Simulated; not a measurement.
# Sb4Pd2Nd2, PBE +U: a self-consistent calculation at fixed positions

Program: an electronic-structure code (development build), plane waves with its own PAW datasets. The cell is strained, with displaced atoms. It was generated, and needn't be a real material.

## Input

Lengths are in Å, energies in eV and positions fractional. Keys for the starting density, mixing and convergence are left out.

```yaml
crystal:
  lattice:
    - [4.533685, 0.097812, -0.054382]
    - [0.097812, 4.564064, -0.01506]
    - [-0.118848, -0.032913, 10.018227]
  atoms:
    - { symbol: Sb, position: [0.751832, 0.27534, 0.47259] }
    - { symbol: Sb, position: [0.239123, 0.79165, 0.496349] }
    - { symbol: Pd, position: [0.755437, 0.314602, 0.984417], spin: 1.0 }
    - { symbol: Pd, position: [0.25339, 0.754195, 0.006798], spin: 1.0 }
    - { symbol: Nd, position: [0.267927, 0.213557, 0.254753], spin: 3.0 }
    - { symbol: Nd, position: [0.762413, 0.790851, 0.746372], spin: 3.0 }
    - { symbol: Sb, position: [0.233299, 0.202726, 0.653623] }
    - { symbol: Sb, position: [0.826145, 0.79701, 0.328855] }
kpoints:
  mp_grid: { grid: [4, 4, 2], shift: [0.0, 0.0, 0.0] }
magnetization:
  spin_polarized: true
scf:
  occupations: { method: fermi_dirac }
hamiltonian:
  pseudopotentials: { kind: paw }
  xc: pbe
  hubbard:
    projectors: atomic
    sites:
      - { species: Nd, l: f, u_eff: 2.62 }
      - { species: Pd, l: d, u_eff: 3.85 }
basis:
  ecutwfc: 420
```

## Result

- Free energy: -54539.6988 eV per cell, -6817.4624 eV per atom (its zero depends on the PAW datasets)
- Energy extrapolated to zero smearing: -54539.5697 eV per cell
- Valence electrons: 124
- k-points at the start of the run: 20
- Spin: collinear
- Total spin moment of the cell: about 7.1 μB

Electrons near each atom are the smooth valence density's integral over a sphere (radii in Å: Sb 1.40, Pd 1.40, Nd 1.40). The spheres may overlap, only waves up to 11 Å⁻¹ are summed, and the values aren't ionic charges. The spin moments are the program's own, from other spheres that don't overlap.

| Atom | Electrons | Spin moment, μB |
|---|---|---|
| Sb 1 | 13.40 | 0.01 |
| Sb 2 | 13.58 | 0.00 |
| Pd 3 | 17.04 | -0.01 |
| Pd 4 | 17.04 | -0.01 |
| Nd 5 | 11.60 | 3.27 |
| Nd 6 | 11.52 | 3.38 |
| Sb 7 | 13.41 | 0.01 |
| Sb 8 | 13.49 | 0.00 |

Long-wave Fourier components of the smooth valence density, as its integral over the cell times exp(-iG·r), in electrons:

| h k l | d, Å | Re | Im |
|---|---|---|---|
| 0 0 1 | 10.016 | -8.97 | -2.61 |
| 0 0 2 | 5.008 | 22.6 | 5.29 |
| 0 1 0 | 4.561 | 7.20 | 0.85 |
| 1 0 0 | 4.530 | 7.35 | -1.24 |
| 1 0 -1 | 4.164 | -3.13 | 3.55 |
| 0 1 -1 | 4.160 | -10.7 | 2.65 |
| 0 1 1 | 4.142 | -9.04 | 2.08 |
| 1 0 1 | 4.091 | -4.27 | -0.04 |
| 1 0 -2 | 3.400 | 20.1 | -4.97 |
| 0 1 -2 | 3.382 | -0.48 | 1.47 |
| 0 1 2 | 3.362 | -19.1 | -1.90 |
| 0 0 3 | 3.339 | 27.1 | -0.26 |
| 1 0 2 | 3.321 | -23.2 | 0.72 |
| 1 1 0 | 3.285 | 12.8 | -4.91 |

This state isn't known to be the ground state. An open f shell has many self-consistent states, and a run often ends in a higher one.
